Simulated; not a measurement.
# Mg3Sb2, r2SCAN with spin-orbit coupling: a self-consistent calculation at fixed positions

Program: an electronic-structure code (development build), plane waves with its own PAW datasets. The cell is strained, with displaced atoms. It was generated, and needn't be a real material.

## Input

Lengths are in Å, energies in eV and positions fractional. Keys for the starting density, mixing and convergence are left out.

```yaml
crystal:
  lattice:
    - [4.580467, -0.000414, 0.001445]
    - [-2.290592, 3.968243, -0.002347]
    - [0.002284, -0.002966, 7.244314]
  atoms:
    - { symbol: Mg, position: [0.344578, 0.712858, 0.623461] }
    - { symbol: Mg, position: [0.595151, 0.260834, 0.410901] }
    - { symbol: Sb, position: [0.30711, 0.662596, 0.230939] }
    - { symbol: Sb, position: [0.624079, 0.322086, 0.797771] }
    - { symbol: Mg, position: [0.048604, 0.99044, 0.015767] }
kpoints:
  mp_grid: { grid: [5, 5, 3], shift: [0.0, 0.0, 0.0] }
magnetization:
  noncollinear: true
  spin_orbit: true
scf:
  occupations: { method: fermi_dirac }
hamiltonian:
  pseudopotentials: { kind: paw_fr }
  xc: r2scan
basis:
  ecutwfc: 500
```

## Result

- Free energy: -18757.3818 eV per cell, -3751.4764 eV per atom (its zero depends on the PAW datasets)
- Energy extrapolated to zero smearing: -18757.3793 eV per cell
- Valence electrons: 60
- k-points at the start of the run: 38
- Spin: spinor wavefunctions, with every site's spin moment under 0.01 μB

Electrons near each atom are the smooth valence density's integral over a sphere (radii in Å: Mg 1.40, Sb 1.40). The spheres may overlap, only waves up to 11 Å⁻¹ are summed, and the values aren't ionic charges.

| Atom | Electrons |
|---|---|
| Mg 1 | 8.92 |
| Mg 2 | 8.92 |
| Sb 3 | 13.28 |
| Sb 4 | 13.29 |
| Mg 5 | 8.73 |

Long-wave Fourier components of the smooth valence density, as its integral over the cell times exp(-iG·r), in electrons:

| h k l | d, Å | Re | Im |
|---|---|---|---|
| 0 0 1 | 7.244 | 0.41 | 0.13 |
| 0 1 0 | 3.968 | -4.98 | -0.23 |
| 1 -1 0 | 3.967 | -12.3 | -5.58 |
| 1 0 0 | 3.967 | -15.1 | -7.05 |
| 0 0 2 | 3.622 | -7.70 | 1.13 |
| 0 1 -1 | 3.481 | -1.01 | 0.60 |
| 1 -1 1 | 3.481 | 21.5 | -2.17 |
| 1 0 1 | 3.479 | 3.12 | -4.15 |
| 1 0 -1 | 3.479 | 22.5 | 3.26 |
| 0 1 1 | 3.479 | 15.3 | -0.75 |
| 1 -1 -1 | 3.478 | 2.71 | -3.88 |
| 0 1 -2 | 2.676 | -5.05 | -1.93 |
| 1 -1 2 | 2.676 | 26.8 | -4.70 |
| 1 0 2 | 2.675 | -3.12 | -2.87 |

This state isn't known to be the ground state.
